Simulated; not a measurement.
# NEr3VMnSn3, r2SCAN: a self-consistent calculation at fixed positions

Program: an electronic-structure code (development build), plane waves with its own PAW datasets. The cell is a stack of two films. It was generated, and needn't be a real material.

## Input

Lengths are in Å, energies in eV and positions fractional. Keys for the starting density, mixing and convergence are left out.

```yaml
crystal:
  lattice:
    - [4.643639, 0.001801, -0.016646]
    - [0.001801, 4.590942, 0.0239]
    - [-0.036304, 0.052125, 10.661299]
  atoms:
    - { symbol: "N", position: [0.731038, 0.930762, 0.349643] }
    - { symbol: Er, position: [0.206296, 0.886169, 0.33209] }
    - { symbol: Er, position: [0.746398, 0.378587, 0.334879] }
    - { symbol: Er, position: [0.72706, 0.873641, 0.117336] }
    - { symbol: V, position: [0.256122, 0.404477, 0.096245] }
    - { symbol: Mn, position: [0.609559, 0.912368, 0.8551] }
    - { symbol: Sn, position: [0.078132, 0.977551, 0.616426] }
    - { symbol: Sn, position: [0.127829, 0.446302, 0.873789] }
    - { symbol: Sn, position: [0.626199, 0.421829, 0.600386] }
kpoints:
  mp_grid: { grid: [4, 4, 2], shift: [0.0, 0.5, 0.5] }
magnetization:
  spin_polarized: false
scf:
  occupations: { method: fermi_dirac, width: 0.0465 }
  lower_state_search: standard
hamiltonian:
  pseudopotentials: { kind: paw }
  xc: r2scan
basis:
  ecutwfc: 500
```

## Result

- Free energy: -61605.7465 eV per cell, -6845.0829 eV per atom (its zero depends on the PAW datasets)
- Energy extrapolated to zero smearing: -61605.5627 eV per cell
- Valence electrons: 141
- k-points at the start of the run: 16
- Spin: not polarised

Electrons near each atom are the smooth valence density's integral over a sphere (radii in Å: N 1.02, Er 1.40, V 1.40, Mn 1.40, Sn 1.40). The spheres may overlap, only waves up to 11 Å⁻¹ are summed, and the values aren't ionic charges.

| Atom | Electrons |
|---|---|
| N 1 | 4.90 |
| Er 2 | 20.13 |
| Er 3 | 20.28 |
| Er 4 | 20.02 |
| V 5 | 11.87 |
| Mn 6 | 13.85 |
| Sn 7 | 12.11 |
| Sn 8 | 12.19 |
| Sn 9 | 12.13 |

Long-wave Fourier components of the smooth valence density, as its integral over the cell times exp(-iG·r), in electrons:

| h k l | d, Å | Re | Im |
|---|---|---|---|
| 0 0 1 | 10.661 | -0.48 | -24.1 |
| 0 0 2 | 5.330 | -13.1 | 9.71 |
| 1 0 0 | 4.644 | 0.62 | 15.1 |
| 0 1 0 | 4.591 | 10.2 | 7.54 |
| 1 0 -1 | 4.268 | -13.4 | 0.46 |
| 1 0 1 | 4.246 | 2.05 | -3.56 |
| 0 1 1 | 4.232 | 4.34 | 3.88 |
| 0 1 -1 | 4.201 | -6.26 | 12.6 |
| 0 0 3 | 3.554 | 15.2 | 4.44 |
| 1 0 -2 | 3.514 | -5.46 | -4.46 |
| 0 1 2 | 3.496 | -6.98 | -4.91 |
| 1 0 2 | 3.489 | 2.79 | -1.38 |
| 0 1 -2 | 3.461 | -7.02 | -2.86 |
| 1 1 0 | 3.266 | 2.61 | 0.22 |

This state isn't known to be the ground state.
